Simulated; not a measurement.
# In2Hg2N4Ge2Sc2, PBE: a self-consistent calculation at fixed positions

Program: an electronic-structure code (development build), plane waves with its own PAW datasets. The cell is a stack of two films. It was generated, and needn't be a real material.

## Input

Lengths are in Å, energies in eV and positions fractional. Keys for the starting density, mixing and convergence are left out.

```yaml
crystal:
  lattice:
    - [4.004518, -0.033819, 0.057831]
    - [2.031546, -3.382024, -0.0544]
    - [0.243097, 0.404406, 16.550227]
  atoms:
    - { symbol: In, position: [0.056381, 0.240687, 0.174271] }
    - { symbol: In, position: [0.724644, 0.927726, 0.406653] }
    - { symbol: Hg, position: [0.732575, 0.933227, 0.069124] }
    - { symbol: Hg, position: [0.391757, 0.606872, 0.293029] }
    - { symbol: "N", position: [0.314568, 0.91892, 0.648334] }
    - { symbol: "N", position: [0.644223, 0.192071, 0.879569] }
    - { symbol: "N", position: [0.55052, 0.244561, 0.504888] }
    - { symbol: "N", position: [0.865348, 0.623341, 0.755818] }
    - { symbol: Ge, position: [0.058892, 0.521968, 0.584644] }
    - { symbol: Ge, position: [0.332012, 0.848179, 0.801757] }
    - { symbol: Sc, position: [0.674714, 0.263627, 0.690786] }
    - { symbol: Sc, position: [0.97947, 0.615367, 0.932488] }
kpoints:
  mp_grid: { grid: [5, 5, 1], shift: [0.5, 0.5, 0.5] }
magnetization:
  spin_polarized: false
scf:
  occupations: { method: fermi_dirac }
  lower_state_search: "off"
hamiltonian:
  pseudopotentials: { kind: paw }
  xc: pbe
basis:
  ecutwfc: 420
```

## Result

- Free energy: -53215.7047 eV per cell, -4434.6421 eV per atom (its zero depends on the PAW datasets)
- Energy extrapolated to zero smearing: -53215.6141 eV per cell
- Valence electrons: 136
- k-points at the start of the run: 13
- Spin: not polarised

Electrons near each atom are the smooth valence density's integral over a sphere (radii in Å: In 1.40, Hg 1.40, N 1.02, Ge 1.40, Sc 1.40). The spheres may overlap, only waves up to 11 Å⁻¹ are summed, and the values aren't ionic charges.

| Atom | Electrons |
|---|---|
| In 1 | 11.44 |
| In 2 | 11.68 |
| Hg 3 | 18.72 |
| Hg 4 | 18.62 |
| N 5 | 4.62 |
| N 6 | 4.57 |
| N 7 | 4.71 |
| N 8 | 4.71 |
| Ge 9 | 12.67 |
| Ge 10 | 12.87 |
| Sc 11 | 9.68 |
| Sc 12 | 9.59 |

Long-wave Fourier components of the smooth valence density, as its integral over the cell times exp(-iG·r), in electrons:

| h k l | d, Å | Re | Im |
|---|---|---|---|
| 0 0 1 | 16.530 | 2.08 | 1.39 |
| 0 0 2 | 8.265 | -12.2 | -5.92 |
| 0 0 3 | 5.510 | 5.56 | -2.81 |
| 0 0 4 | 4.132 | -7.57 | -16.1 |
| 1 1 0 | 3.467 | -4.68 | 16.0 |
| 1 0 0 | 3.412 | -2.34 | 8.44 |
| 1 1 1 | 3.394 | -0.57 | -6.50 |
| 1 1 -1 | 3.393 | -10.5 | 2.19 |
| 1 0 1 | 3.376 | 8.02 | 12.8 |
| 0 1 0 | 3.362 | 1.83 | 14.1 |
| 0 1 -1 | 3.327 | 13.5 | 4.96 |
| 1 0 -1 | 3.309 | 4.95 | 4.13 |
| 0 0 5 | 3.306 | -4.09 | -3.59 |
| 0 1 1 | 3.263 | 12.4 | 3.41 |

This state isn't known to be the ground state.
